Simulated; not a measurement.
# CsS2, RPBE: a self-consistent calculation at fixed positions

Program: an electronic-structure code (development build), plane waves with its own PAW datasets. The cell is a crystal's, with a point defect. It was generated, and needn't be a real material.

## Input

Lengths are in Å, energies in eV and positions fractional. Keys for the starting density, mixing and convergence are left out.

```yaml
crystal:
  lattice:
    - [2.034291, 3.501739, -0.045266]
    - [-2.018676, 3.492723, 0.006697]
    - [-2.125019, 1.117891, 7.997259]
  atoms:
    - { symbol: Cs, position: [0.053292, 0.877538, 0.039455] }
    - { symbol: S, position: [0.177002, 0.604201, 0.656583] }
    - { symbol: S, position: [0.787117, 0.422054, 0.323739] }
kpoints:
  mp_grid: { grid: [5, 5, 3], shift: [0.5, 0.0, 0.5] }
magnetization:
  spin_polarized: false
scf:
  occupations: { method: gaussian, width: 0.1742 }
  lower_state_search: "off"
hamiltonian:
  pseudopotentials: { kind: paw }
  xc: rpbe
basis:
  ecutwfc: 420
```

## Result

- Free energy: -7488.9321 eV per cell, -2496.3107 eV per atom (its zero depends on the PAW datasets)
- Energy extrapolated to zero smearing: -7488.8572 eV per cell
- Valence electrons: 21
- k-points at the start of the run: 38
- Spin: not polarised

Electrons near each atom are the smooth valence density's integral over a sphere (radii in Å: Cs 1.40, S 1.32). The spheres may overlap, only waves up to 11 Å⁻¹ are summed, and the values aren't ionic charges.

| Atom | Electrons |
|---|---|
| Cs 1 | 6.72 |
| S 2 | 4.78 |
| S 3 | 4.92 |

Long-wave Fourier components of the smooth valence density, as its integral over the cell times exp(-iG·r), in electrons:

| h k l | d, Å | Re | Im |
|---|---|---|---|
| 0 0 1 | 7.975 | 1.71 | -2.18 |
| 0 0 2 | 3.988 | 0.23 | -2.61 |
| 0 1 1 | 3.471 | 3.03 | 2.01 |
| 1 1 0 | 3.466 | 4.92 | 1.61 |
| 1 0 0 | 3.462 | 5.76 | -0.97 |
| 1 0 -1 | 3.396 | -2.26 | -0.64 |
| 1 1 1 | 3.347 | -2.13 | 0.17 |
| 0 1 0 | 3.344 | -2.47 | 2.94 |
| 0 1 2 | 3.043 | 7.58 | 1.05 |
| 1 1 -1 | 3.033 | 6.27 | 1.82 |
| 1 0 1 | 2.993 | 5.83 | -1.07 |
| 1 0 -2 | 2.869 | 5.56 | 0.34 |
| 1 1 2 | 2.809 | 5.69 | 0.39 |
| 0 1 -1 | 2.803 | 5.26 | 1.57 |

This state isn't known to be the ground state.
